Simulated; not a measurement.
# Ho2BaNiO5, r2SCAN +U: a self-consistent calculation at fixed positions

Program: an electronic-structure code (development build), plane waves with its own PAW datasets. The cell is strained, with displaced atoms. It was generated, and needn't be a real material.

## Input

Lengths are in Å, energies in eV and positions fractional. Keys for the starting density, mixing and convergence are left out.

```yaml
crystal:
  lattice:
    - [-0.012265, 5.773889, -0.074161]
    - [3.809793, -0.008034, 0.005763]
    - [1.890113, 2.955844, -5.730002]
  atoms:
    - { symbol: Ho, position: [0.199749, 0.690471, 0.594546] }
    - { symbol: Ho, position: [0.800467, 0.300457, 0.395974] }
    - { symbol: Ba, position: [0.503003, 0.48539, 0.004689] }
    - { symbol: Ni, position: [0.002354, 0.008897, 0.996993] }
    - { symbol: O, position: [0.383277, 0.155098, 0.703687] }
    - { symbol: O, position: [0.880489, 0.150436, 0.716589] }
    - { symbol: O, position: [0.614838, 0.864977, 0.297909] }
    - { symbol: O, position: [0.086048, 0.862388, 0.299983] }
    - { symbol: O, position: [0.994875, 0.503107, 0.991202] }
kpoints:
  mp_grid: { grid: [4, 5, 3], shift: [0.5, 0.0, 0.5] }
magnetization:
  spin_polarized: false
scf:
  occupations: { method: fermi_dirac, width: 0.0547 }
hamiltonian:
  pseudopotentials: { kind: paw }
  xc: r2scan
  hubbard:
    projectors: all-electron-ortho-atomic
    sites:
      - { species: Ho, l: f, u: 7.83, j: 0.52 }
      - { species: Ni, l: d, u: 7.39, j: 0.63 }
basis:
  ecutwfc: 500
```

## Result

- Free energy: -37314.9962 eV per cell, -4146.1107 eV per atom (its zero depends on the PAW datasets)
- Energy extrapolated to zero smearing: -37314.9961 eV per cell
- Valence electrons: 100
- k-points at the start of the run: 30
- Spin: not polarised

Electrons near each atom are the smooth valence density's integral over a sphere (radii in Å: Ho 1.40, Ba 1.40, Ni 1.38, O 0.95). The spheres may overlap, only waves up to 11 Å⁻¹ are summed, and the values aren't ionic charges.

| Atom | Electrons |
|---|---|
| Ho 1 | 18.87 |
| Ho 2 | 18.87 |
| Ba 3 | 7.35 |
| Ni 4 | 17.94 |
| O 5 | 5.69 |
| O 6 | 5.68 |
| O 7 | 5.71 |
| O 8 | 5.70 |
| O 9 | 5.82 |

Eigenvalues of the Hubbard occupation matrices (for one spin):

- Ho 1 4f: 0.01 0.02 1.00 1.00 1.00 1.00 1.00
- Ho 2 4f: 0.01 0.02 1.00 1.00 1.00 1.00 1.00
- Ni 4 3d: 0.25 0.99 0.99 0.99 1.00

Long-wave Fourier components of the smooth valence density, as its integral over the cell times exp(-iG·r), in electrons:

| h k l | d, Å | Re | Im |
|---|---|---|---|
| 0 0 1 | 5.694 | -6.31 | -0.26 |
| 1 0 1 | 5.203 | 26.3 | 0.72 |
| 1 0 0 | 5.096 | 26.4 | 0.97 |
| 0 1 0 | 3.616 | 7.32 | -2.08 |
| 0 1 1 | 3.610 | 8.70 | -2.47 |
| 1 0 2 | 3.210 | -9.18 | -0.04 |
| 1 -1 0 | 3.186 | -14.3 | 0.78 |
| 1 1 1 | 3.174 | -13.9 | -2.54 |
| 1 0 -1 | 3.135 | -8.10 | 0.55 |
| 2 0 1 | 2.886 | 29.2 | -0.55 |
| 0 0 2 | 2.847 | 13.9 | 2.14 |
| 1 -1 1 | 2.800 | 31.8 | -0.33 |
| 1 1 2 | 2.786 | 32.5 | 0.71 |
| 1 -1 -1 | 2.761 | 32.4 | -0.14 |

This state isn't known to be the ground state.
